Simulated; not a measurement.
# H2Si2La, r2SCAN: a self-consistent calculation at fixed positions

Program: an electronic-structure code (development build), plane waves with its own PAW datasets. The cell is a known structure type with other elements put in, then strained and with its atoms displaced. It was generated, and needn't be a real material.

## Input

Lengths are in Å, energies in eV and positions fractional. Keys for the starting density, mixing and convergence are left out.

```yaml
crystal:
  lattice:
    - [0.010903, 3.840599, 0.010582]
    - [3.825767, 0.010903, -0.007522]
    - [1.928035, 1.912104, -4.985473]
  atoms:
    - { symbol: H, position: [0.765694, 0.290675, 0.495056] }
    - { symbol: H, position: [0.248756, 0.819528, 0.486224] }
    - { symbol: Si, position: [0.394733, 0.381218, 0.260218] }
    - { symbol: Si, position: [0.666995, 0.638739, 0.761514] }
    - { symbol: La, position: [0.007311, 0.035767, 0.036896] }
kpoints:
  mp_grid: { grid: [5, 5, 4], shift: [0.0, 0.0, 0.0] }
magnetization:
  spin_polarized: false
scf:
  occupations: { method: tetrahedron }
  lower_state_search: "off"
hamiltonian:
  pseudopotentials: { kind: paw }
  xc: r2scan
basis:
  ecutwfc: 500
```

## Result

- Free energy: -7572.4741 eV per cell, -1514.4948 eV per atom (its zero depends on the PAW datasets)
- Valence electrons: 21
- k-points at the start of the run: 51
- Spin: not polarised

Electrons near each atom are the smooth valence density's integral over a sphere (radii in Å: H 0.66, Si 1.40, La 1.40). The spheres may overlap, only waves up to 11 Å⁻¹ are summed, and the values aren't ionic charges.

| Atom | Electrons |
|---|---|
| H 1 | 0.52 |
| H 2 | 0.53 |
| Si 3 | 3.34 |
| Si 4 | 3.23 |
| La 5 | 8.38 |

Long-wave Fourier components of the smooth valence density, as its integral over the cell times exp(-iG·r), in electrons:

| h k l | d, Å | Re | Im |
|---|---|---|---|
| 0 0 1 | 4.987 | 5.57 | -1.80 |
| 1 0 0 | 3.591 | 3.14 | 0.18 |
| 1 0 1 | 3.577 | 2.45 | -0.79 |
| 0 1 1 | 3.577 | 2.17 | -1.98 |
| 0 1 0 | 3.567 | 2.88 | -1.06 |
| 1 1 1 | 2.718 | 3.07 | -1.61 |
| 1 -1 0 | 2.703 | 3.40 | 0.00 |
| 1 0 -1 | 2.521 | 3.54 | 0.45 |
| 0 1 2 | 2.514 | 2.87 | -1.95 |
| 1 0 2 | 2.507 | 3.14 | -1.53 |
| 0 1 -1 | 2.505 | 3.38 | 0.05 |
| 0 0 2 | 2.494 | 2.53 | -0.97 |
| 1 1 0 | 2.388 | 3.35 | -1.01 |
| 1 1 2 | 2.386 | 2.94 | -1.98 |

This state isn't known to be the ground state.
